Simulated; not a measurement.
# SnNb4S8, a composed functional: a self-consistent calculation at fixed positions

Program: an electronic-structure code (development build), plane waves with its own PAW datasets. The cell is a known structure type with other elements put in, then strained and with its atoms displaced. It was generated, and needn't be a real material.

## Input

Lengths are in Å, energies in eV and positions fractional. Keys for the starting density, mixing and convergence are left out.

```yaml
crystal:
  lattice:
    - [-0.123968, 5.00153, 5.085224]
    - [5.114438, -0.116891, 5.078146]
    - [4.966582, 4.846597, 0.030966]
  atoms:
    - { symbol: Sn, position: [0.989722, 0.983007, 0.012156] }
    - { symbol: Nb, position: [0.601014, 0.605189, 0.627722] }
    - { symbol: Nb, position: [0.176258, 0.633361, 0.600131] }
    - { symbol: Nb, position: [0.594008, 0.627765, 0.17408] }
    - { symbol: Nb, position: [0.653762, 0.176688, 0.605619] }
    - { symbol: S, position: [0.388468, 0.35239, 0.347729] }
    - { symbol: S, position: [0.917312, 0.343649, 0.377377] }
    - { symbol: S, position: [0.401397, 0.365635, 0.898627] }
    - { symbol: S, position: [0.358718, 0.916975, 0.377548] }
    - { symbol: S, position: [0.892663, 0.845159, 0.862541] }
    - { symbol: S, position: [0.428011, 0.8896, 0.821607] }
    - { symbol: S, position: [0.888403, 0.844876, 0.380698] }
    - { symbol: S, position: [0.879232, 0.359183, 0.843627] }
kpoints:
  mp_grid: { grid: [3, 3, 3], shift: [0.0, 0.0, 0.0] }
magnetization:
  spin_polarized: false
scf:
  occupations: { method: tetrahedron }
  lower_state_search: "off"
hamiltonian:
  pseudopotentials: { kind: paw }
  xc:
    exchange: { pbe: { weight: 1.0, kappa: 1.029, mu: 0.2664 } }
    correlation: lda
basis:
  ecutwfc: 420
```

## Result

- Free energy: -32097.6082 eV per cell, -2469.0468 eV per atom (its zero depends on the PAW datasets)
- Valence electrons: 114
- k-points at the start of the run: 14
- Spin: not polarised

Electrons near each atom are the smooth valence density's integral over a sphere (radii in Å: Sn 1.40, Nb 1.40, S 1.32). The spheres may overlap, only waves up to 11 Å⁻¹ are summed, and the values aren't ionic charges.

| Atom | Electrons |
|---|---|
| Sn 1 | 12.83 |
| Nb 2 | 11.57 |
| Nb 3 | 11.35 |
| Nb 4 | 11.24 |
| Nb 5 | 11.47 |
| S 6 | 5.35 |
| S 7 | 5.55 |
| S 8 | 5.59 |
| S 9 | 5.51 |
| S 10 | 5.75 |
| S 11 | 5.51 |
| S 12 | 5.76 |
| S 13 | 5.61 |

Long-wave Fourier components of the smooth valence density, as its integral over the cell times exp(-iG·r), in electrons:

| h k l | d, Å | Re | Im |
|---|---|---|---|
| 1 0 0 | 5.940 | -7.16 | 12.2 |
| 0 1 0 | 5.928 | -5.29 | 12.0 |
| 1 1 1 | 5.748 | -7.45 | -3.03 |
| 0 0 1 | 5.701 | -9.39 | 10.8 |
| 0 1 1 | 5.097 | 14.4 | -0.52 |
| 1 1 0 | 5.066 | 20.9 | 0.73 |
| 1 0 1 | 4.977 | 10.1 | 0.12 |
| 1 -1 0 | 3.661 | 9.70 | 0.66 |
| 1 2 1 | 3.602 | 11.8 | -1.56 |
| 1 0 -1 | 3.584 | 11.2 | 1.45 |
| 2 1 1 | 3.564 | 9.72 | -0.31 |
| 0 1 -1 | 3.537 | 9.63 | 1.54 |
| 1 1 2 | 3.469 | 9.72 | -0.46 |
| 0 2 1 | 3.114 | 16.1 | 11.0 |

This state isn't known to be the ground state.
